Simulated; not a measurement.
# H2Rb2Hg, r2SCAN: a self-consistent calculation at fixed positions

Program: an electronic-structure code (development build), plane waves with its own PAW datasets. The cell is a known structure type with other elements put in, at an estimated volume. It was generated, and needn't be a real material.

## Input

Lengths are in Å, energies in eV and positions fractional. Keys for the starting density, mixing and convergence are left out.

```yaml
crystal:
  lattice:
    - [2.783997, 4.822023, 0.0]
    - [-2.783997, 4.822023, 0.0]
    - [0.0, 0.0, 5.495979]
  atoms:
    - { symbol: H, position: [0.0, 0.0, 0.3809] }
    - { symbol: H, position: [0.0, 0.0, 0.6191] }
    - { symbol: Rb, position: [0.3333, 0.3334, 0.2775] }
    - { symbol: Rb, position: [0.6667, 0.6666, 0.7225] }
    - { symbol: Hg, position: [0.0, 0.0, 0.0] }
kpoints:
  mp_grid: { grid: [4, 4, 4], shift: [0.0, 0.0, 0.5] }
magnetization:
  spin_polarized: false
scf:
  occupations: { method: fermi_dirac, width: 0.0405 }
  lower_state_search: "off"
hamiltonian:
  pseudopotentials: { kind: paw }
  xc: r2scan
basis:
  ecutwfc: 500
```

## Result

- Free energy: -20414.8007 eV per cell, -4082.9601 eV per atom (its zero depends on the PAW datasets)
- Energy extrapolated to zero smearing: -20414.7835 eV per cell
- Valence electrons: 40
- k-points at the start of the run: 20
- Spin: not polarised

Electrons near each atom are the smooth valence density's integral over a sphere (radii in Å: H 0.66, Rb 1.40, Hg 1.40). The spheres may overlap, only waves up to 11 Å⁻¹ are summed, and the values aren't ionic charges.

| Atom | Electrons |
|---|---|
| H 1 | 0.57 |
| H 2 | 0.57 |
| Rb 3 | 7.46 |
| Rb 4 | 7.46 |
| Hg 5 | 18.61 |

Long-wave Fourier components of the smooth valence density, as its integral over the cell times exp(-iG·r), in electrons:

| h k l | d, Å | Re | Im |
|---|---|---|---|
| 0 0 1 | 5.496 | 13.7 | 0.00 |
| 0 1 0 | 4.822 | 12.0 | 0.00 |
| 1 0 0 | 4.822 | 12.0 | 0.00 |
| 1 1 0 | 4.822 | 12.0 | 0.00 |
| 0 1 1 | 3.625 | 5.35 | 0.00 |
| 0 1 -1 | 3.625 | 22.7 | 0.00 |
| 1 0 1 | 3.625 | 5.35 | 0.00 |
| 1 0 -1 | 3.625 | 22.7 | 0.00 |
| 1 1 1 | 3.625 | 22.7 | 0.00 |
| 1 1 -1 | 3.625 | 5.35 | 0.00 |
| 1 2 0 | 2.784 | 20.5 | 0.00 |
| 1 -1 0 | 2.784 | 20.5 | 0.00 |
| 2 1 0 | 2.784 | 20.5 | 0.00 |
| 0 0 2 | 2.748 | 4.64 | 0.00 |

This state isn't known to be the ground state.
